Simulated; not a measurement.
# K2OsBr6, r2SCAN: a self-consistent calculation at fixed positions

Program: an electronic-structure code (development build), plane waves with its own PAW datasets. The cell is strained, with displaced atoms. It was generated, and needn't be a real material.

## Input

Lengths are in Å, energies in eV and positions fractional. Keys for the starting density, mixing and convergence are left out.

```yaml
crystal:
  lattice:
    - [0.02528, 5.109268, 5.158775]
    - [5.210619, 0.044545, 5.139509]
    - [5.078919, 4.958303, 0.176245]
  atoms:
    - { symbol: K, position: [0.251059, 0.241424, 0.252146] }
    - { symbol: K, position: [0.740446, 0.757424, 0.746361] }
    - { symbol: Os, position: [0.01324, 0.014545, 0.990242] }
    - { symbol: Br, position: [0.791621, 0.245787, 0.229036] }
    - { symbol: Br, position: [0.224354, 0.766357, 0.227796] }
    - { symbol: Br, position: [0.222427, 0.765297, 0.770225] }
    - { symbol: Br, position: [0.777371, 0.223911, 0.780995] }
    - { symbol: Br, position: [0.226138, 0.256023, 0.774095] }
    - { symbol: Br, position: [0.728502, 0.787575, 0.248622] }
kpoints:
  mp_grid: { grid: [3, 3, 3], shift: [0.5, 0.5, 0.0] }
magnetization:
  spin_polarized: false
scf:
  occupations: { method: fermi_dirac, width: 0.0293 }
  lower_state_search: "off"
hamiltonian:
  pseudopotentials: { kind: paw }
  xc: r2scan
basis:
  ecutwfc: 500
```

## Result

- Free energy: -31247.3733 eV per cell, -3471.9304 eV per atom (its zero depends on the PAW datasets)
- Energy extrapolated to zero smearing: -31247.3565 eV per cell
- Valence electrons: 76
- k-points at the start of the run: 14
- Spin: not polarised

Electrons near each atom are the smooth valence density's integral over a sphere (radii in Å: K 1.40, Os 1.40, Br 1.40). The spheres may overlap, only waves up to 11 Å⁻¹ are summed, and the values aren't ionic charges.

| Atom | Electrons |
|---|---|
| K 1 | 7.80 |
| K 2 | 7.79 |
| Os 3 | 15.33 |
| Br 4 | 6.22 |
| Br 5 | 6.33 |
| Br 6 | 6.21 |
| Br 7 | 6.35 |
| Br 8 | 6.29 |
| Br 9 | 6.14 |

Long-wave Fourier components of the smooth valence density, as the integral over the cell of the density times exp(-iG·r), in electrons:

| h k l | d, Å | Re | Im |
|---|---|---|---|
| 1 1 1 | 5.945 | 15.7 | -1.46 |
| 1 0 0 | 5.908 | 17.3 | -1.17 |
| 0 1 0 | 5.873 | 17.4 | -1.30 |
| 0 0 1 | 5.674 | 17.2 | 0.63 |
| 0 1 1 | 5.129 | 9.11 | -2.29 |
| 1 1 0 | 5.056 | 8.77 | -3.27 |
| 1 0 1 | 5.008 | 9.73 | -0.10 |
| 1 2 1 | 3.659 | 14.5 | 0.91 |
| 2 1 1 | 3.630 | 14.5 | -2.80 |
| 1 -1 0 | 3.623 | 14.8 | 2.76 |
| 1 0 -1 | 3.546 | 14.8 | -2.38 |
| 1 1 2 | 3.545 | 14.8 | -0.32 |
| 0 1 -1 | 3.490 | 14.6 | -1.79 |
| 0 2 1 | 3.117 | 8.25 | -1.28 |

This state isn't known to be the ground state.
